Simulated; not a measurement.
# NB2Cl6Sb, PBE: a self-consistent calculation at fixed positions

Program: an electronic-structure code (development build), plane waves with its own PAW datasets. The cell is a known structure type with other elements put in, then strained and with its atoms displaced. It was generated, and needn't be a real material.

## Input

Lengths are in Å, energies in eV and positions fractional. Keys for the starting density, mixing and convergence are left out.

```yaml
crystal:
  lattice:
    - [0.233098, 0.036932, 6.745315]
    - [4.619132, -3.895556, 3.505119]
    - [4.505859, 4.035258, -3.198531]
  atoms:
    - { symbol: "N", position: [0.997226, 0.494141, 0.496505] }
    - { symbol: B, position: [0.181824, 0.340855, 0.675872] }
    - { symbol: B, position: [0.829865, 0.664326, 0.340608] }
    - { symbol: Cl, position: [0.309081, 0.693489, 0.304793] }
    - { symbol: Cl, position: [0.7106, 0.29473, 0.678977] }
    - { symbol: Sb, position: [0.012345, 0.996846, 0.012956] }
    - { symbol: Cl, position: [0.225656, 0.175411, 0.177269] }
    - { symbol: Cl, position: [0.240998, 0.829976, 0.820938] }
    - { symbol: Cl, position: [0.748783, 0.157929, 0.170371] }
    - { symbol: Cl, position: [0.743576, 0.819643, 0.812023] }
kpoints:
  mp_grid: { grid: [4, 3, 3], shift: [0.5, 0.0, 0.0] }
magnetization:
  spin_polarized: false
scf:
  occupations: { method: fermi_dirac }
  lower_state_search: "off"
hamiltonian:
  pseudopotentials: { kind: paw }
  xc: pbe
basis:
  ecutwfc: 420
```

## Result

- Free energy: -13654.9360 eV per cell, -1365.4936 eV per atom (its zero depends on the PAW datasets)
- Energy extrapolated to zero smearing: -13654.8476 eV per cell
- Valence electrons: 68
- k-points at the start of the run: 18
- Spin: not polarised

Electrons near each atom are the smooth valence density's integral over a sphere (radii in Å: N 1.02, B 1.15, Cl 1.28, Sb 1.40). The spheres may overlap, only waves up to 11 Å⁻¹ are summed, and the values aren't ionic charges.

| Atom | Electrons |
|---|---|
| N 1 | 5.36 |
| B 2 | 2.94 |
| B 3 | 3.12 |
| Cl 4 | 6.20 |
| Cl 5 | 6.14 |
| Sb 6 | 13.48 |
| Cl 7 | 6.28 |
| Cl 8 | 6.28 |
| Cl 9 | 6.28 |
| Cl 10 | 6.12 |

Long-wave Fourier components of the smooth valence density, as its integral over the cell times exp(-iG·r), in electrons:

| h k l | d, Å | Re | Im |
|---|---|---|---|
| 0 0 1 | 6.086 | 11.5 | -0.87 |
| 0 1 0 | 5.908 | 13.1 | 0.32 |
| 1 1 0 | 5.599 | 14.8 | -1.45 |
| 1 0 -1 | 5.247 | 15.0 | -0.63 |
| 1 0 0 | 5.165 | 15.7 | -0.57 |
| 1 1 -1 | 5.119 | 14.8 | 0.79 |
| 0 1 1 | 4.553 | 17.5 | -0.45 |
| 0 1 -1 | 3.982 | 24.5 | 1.10 |
| 1 1 1 | 3.543 | 11.7 | -1.61 |
| 1 2 0 | 3.458 | 12.8 | -0.30 |
| 2 1 -1 | 3.367 | 7.82 | -3.55 |
| 1 0 -2 | 3.349 | 9.85 | 1.70 |
| 1 -1 -1 | 3.301 | 11.4 | 0.50 |
| 1 0 1 | 3.286 | 0.91 | -2.25 |

This state isn't known to be the ground state.
